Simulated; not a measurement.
# Sr2O6NH3, r2SCAN: a self-consistent calculation at fixed positions

Program: an electronic-structure code (development build), plane waves with its own PAW datasets. The cell is strained, with displaced atoms. It was generated, and needn't be a real material.

## Input

Lengths are in Å, energies in eV and positions fractional. Keys for the starting density, mixing and convergence are left out.

```yaml
crystal:
  lattice:
    - [3.205771, 5.552786, -0.001087]
    - [-3.206055, 5.552951, -0.000569]
    - [-0.000279, -0.000515, 3.456606]
  atoms:
    - { symbol: Sr, position: [0.661648, 0.6701, 0.995022] }
    - { symbol: Sr, position: [0.339671, 0.323577, 0.005553] }
    - { symbol: O, position: [0.999293, 0.190054, 0.995379] }
    - { symbol: O, position: [0.188034, 0.809212, 0.996443] }
    - { symbol: O, position: [0.808087, 0.002334, 0.00167] }
    - { symbol: "N", position: [0.002306, 0.99796, 0.003831] }
    - { symbol: O, position: [0.449111, 0.004267, 0.502598] }
    - { symbol: O, position: [0.001079, 0.544008, 0.507135] }
    - { symbol: O, position: [0.549617, 0.447425, 0.500954] }
    - { symbol: H, position: [0.310038, 0.997396, 0.492943] }
    - { symbol: H, position: [0.991941, 0.704889, 0.509127] }
    - { symbol: H, position: [0.693756, 0.309801, 0.498423] }
kpoints:
  mp_grid: { grid: [3, 3, 5], shift: [0.0, 0.0, 0.5] }
magnetization:
  spin_polarized: false
scf:
  occupations: { method: fermi_dirac, width: 0.0355 }
  lower_state_search: "off"
hamiltonian:
  pseudopotentials: { kind: paw }
  xc: r2scan
basis:
  ecutwfc: 500
```

## Result

- Free energy: -10958.5459 eV per cell, -913.2122 eV per atom (its zero depends on the PAW datasets)
- Energy extrapolated to zero smearing: -10958.5459 eV per cell
- Valence electrons: 64
- k-points at the start of the run: 23
- Spin: not polarised

Electrons near each atom are the smooth valence density's integral over a sphere (radii in Å: Sr 1.40, O 0.95, N 1.02, H 0.66). The spheres may overlap, only waves up to 11 Å⁻¹ are summed, and the values aren't ionic charges.

| Atom | Electrons |
|---|---|
| Sr 1 | 8.10 |
| Sr 2 | 8.12 |
| O 3 | 6.10 |
| O 4 | 6.14 |
| O 5 | 6.09 |
| N 6 | 7.15 |
| O 7 | 5.95 |
| O 8 | 5.84 |
| O 9 | 5.95 |
| H 10 | 1.22 |
| H 11 | 0.98 |
| H 12 | 1.26 |

Long-wave Fourier components of the smooth valence density, as its integral over the cell times exp(-iG·r), in electrons:

| h k l | d, Å | Re | Im |
|---|---|---|---|
| 0 1 0 | 5.553 | 1.63 | -0.59 |
| 1 1 0 | 5.553 | 1.00 | 0.04 |
| 1 0 0 | 5.553 | 0.65 | 0.02 |
| 0 0 1 | 3.457 | 11.9 | 0.43 |
| 1 2 0 | 3.206 | 7.14 | -1.05 |
| 1 -1 0 | 3.206 | 6.95 | -2.11 |
| 2 1 0 | 3.206 | 7.18 | 1.67 |
| 1 1 -1 | 2.935 | 9.58 | 0.15 |
| 1 0 -1 | 2.935 | 9.78 | -0.17 |
| 0 1 -1 | 2.934 | 10.5 | 0.43 |
| 0 1 1 | 2.934 | 9.89 | 0.03 |
| 1 1 1 | 2.934 | 10.3 | -0.19 |
| 1 0 1 | 2.934 | 9.55 | 0.31 |
| 0 2 0 | 2.776 | 7.00 | -0.03 |

This state isn't known to be the ground state.
